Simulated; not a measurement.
# Mg2Mo2Tl4, PBEsol: a self-consistent calculation at fixed positions

Program: an electronic-structure code (development build), plane waves with its own PAW datasets. The cell is a known structure type with other elements put in, at an estimated volume. It was generated, and needn't be a real material.

## Input

Lengths are in Å, energies in eV and positions fractional. Keys for the starting density, mixing and convergence are left out.

```yaml
crystal:
  lattice:
    - [3.58414595, 0.0, 0.0]
    - [-1.79206698, 3.10396707, 0.0]
    - [0.0, 0.0, 12.99081004]
  atoms:
    - { symbol: Mg, position: [0.0, 0.0, 0.0] }
    - { symbol: Mg, position: [0.0, 0.0, 0.5] }
    - { symbol: Mo, position: [0.33333, 0.66667, 0.75], spin: 2, spin_axis: [-0.16334, -0.2689, -0.94922] }
    - { symbol: Mo, position: [0.66666, 0.33333, 0.25], spin: 2, spin_axis: [0.71993, 0.55074, -0.42236] }
    - { symbol: Tl, position: [0.33333, 0.66667, 0.1384] }
    - { symbol: Tl, position: [0.66666, 0.33333, 0.6384] }
    - { symbol: Tl, position: [0.33333, 0.66667, 0.3616] }
    - { symbol: Tl, position: [0.66667, 0.33334, 0.8616] }
kpoints:
  mp_grid: { grid: [6, 6, 2], shift: [0.0, 0.0, 0.5] }
magnetization:
  noncollinear: true
  spin_orbit: false
scf:
  occupations: { method: fermi_dirac }
hamiltonian:
  pseudopotentials: { kind: paw }
  xc: pbesol
basis:
  ecutwfc: 420
```

## Result

- Free energy: -58790.5104 eV per cell, -7348.8138 eV per atom (its zero depends on the PAW datasets)
- Energy extrapolated to zero smearing: -58790.3882 eV per cell
- Valence electrons: 100
- k-points at the start of the run: 7
- Spin: spinor wavefunctions, with every site's spin moment under 0.01 μB

Electrons near each atom are the smooth valence density's integral over a sphere (radii in Å: Mg 1.40, Mo 1.40, Tl 1.40). The spheres may overlap, only waves up to 11 Å⁻¹ are summed, and the values aren't ionic charges.

| Atom | Electrons |
|---|---|
| Mg 1 | 9.14 |
| Mg 2 | 9.14 |
| Mo 3 | 13.19 |
| Mo 4 | 13.19 |
| Tl 5 | 11.90 |
| Tl 6 | 11.90 |
| Tl 7 | 11.90 |
| Tl 8 | 11.90 |

Long-wave Fourier components of the smooth valence density, as its integral over the cell times exp(-iG·r), in electrons:

| h k l | d, Å | Re | Im |
|---|---|---|---|
| 0 0 2 | 6.495 | -13.8 | 0.00 |
| 0 0 4 | 3.248 | 3.08 | 0.00 |
| 0 1 0 | 3.104 | -7.98 | 0.00 |
| 1 0 0 | 3.104 | -7.98 | 0.00 |
| 1 -1 0 | 3.104 | -7.98 | 0.00 |
| 0 1 1 | 3.019 | 4.74 | 0.00 |
| 0 1 -1 | 3.019 | -4.74 | 0.00 |
| 1 0 1 | 3.019 | -4.74 | 0.00 |
| 1 0 -1 | 3.019 | 4.74 | 0.00 |
| 1 -1 1 | 3.019 | 4.74 | 0.00 |
| 1 -1 -1 | 3.019 | -4.74 | 0.00 |
| 0 1 2 | 2.801 | 22.9 | 0.00 |
| 0 1 -2 | 2.801 | 22.9 | 0.00 |
| 1 0 2 | 2.801 | 22.9 | 0.00 |

This state isn't known to be the ground state.
